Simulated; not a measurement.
# SnCu2Se4Zn, r2SCAN: a self-consistent calculation at fixed positions

Program: an electronic-structure code (development build), plane waves with its own PAW datasets. The cell is a crystal's, with a point defect. It was generated, and needn't be a real material.

## Input

Lengths are in Å, energies in eV and positions fractional. Keys for the starting density, mixing and convergence are left out.

```yaml
crystal:
  lattice:
    - [-0.019771, 5.836017, -0.026734]
    - [5.739687, -0.019771, -0.083633]
    - [2.943307, 2.934766, -5.675283]
  atoms:
    - { symbol: Sn, position: [0.508654, 0.486868, 0.990608] }
    - { symbol: Cu, position: [0.596358, 0.62231, 0.313925] }
    - { symbol: Se, position: [0.400393, 0.962595, 0.725684] }
    - { symbol: Se, position: [0.125527, 0.091853, 0.230414] }
    - { symbol: Se, position: [0.87153, 0.374104, 0.716344] }
    - { symbol: Se, position: [0.806672, 0.276087, 0.523855] }
    - { symbol: Cu, position: [0.299186, 0.770179, 0.469587] }
    - { symbol: Zn, position: [0.974358, 0.003062, 0.067018] }
kpoints:
  mp_grid: { grid: [4, 4, 3], shift: [0.5, 0.0, 0.0] }
magnetization:
  spin_polarized: false
scf:
  occupations: { method: fermi_dirac, width: 0.0167 }
  lower_state_search: "off"
hamiltonian:
  pseudopotentials: { kind: paw }
  xc: r2scan
basis:
  ecutwfc: 500
```

## Result

- Free energy: -44531.6967 eV per cell, -5566.4621 eV per atom (its zero depends on the PAW datasets)
- Energy extrapolated to zero smearing: -44531.6957 eV per cell
- Valence electrons: 128
- k-points at the start of the run: 24
- Spin: not polarised

Electrons near each atom are the smooth valence density's integral over a sphere (radii in Å: Sn 1.40, Cu 1.40, Se 1.40, Zn 1.40). The spheres may overlap, only waves up to 11 Å⁻¹ are summed, and the values aren't ionic charges.

| Atom | Electrons |
|---|---|
| Sn 1 | 12.24 |
| Cu 2 | 18.66 |
| Se 3 | 15.00 |
| Se 4 | 15.61 |
| Se 5 | 16.04 |
| Se 6 | 16.04 |
| Cu 7 | 18.61 |
| Zn 8 | 11.81 |

Long-wave Fourier components of the smooth valence density, as its integral over the cell times exp(-iG·r), in electrons:

| h k l | d, Å | Re | Im |
|---|---|---|---|
| 0 0 1 | 5.618 | -19.9 | -7.37 |
| 1 0 1 | 5.199 | -1.85 | -1.96 |
| 0 1 1 | 5.172 | 19.8 | -10.4 |
| 1 0 0 | 5.159 | -7.54 | 0.62 |
| 0 1 0 | 5.050 | 2.20 | 0.38 |
| 1 -1 0 | 4.106 | -4.89 | 0.71 |
| 1 1 1 | 4.077 | -11.3 | 5.49 |
| 1 1 2 | 3.344 | 41.7 | 30.3 |
| 1 -1 -1 | 3.338 | 36.8 | 43.7 |
| 1 -1 1 | 3.292 | 47.2 | -53.8 |
| 1 1 0 | 3.257 | 39.0 | -56.9 |
| 0 1 2 | 3.179 | -27.9 | -10.4 |
| 1 0 2 | 3.166 | 1.82 | -22.4 |
| 1 0 -1 | 3.139 | 10.6 | 0.75 |

This state isn't known to be the ground state.
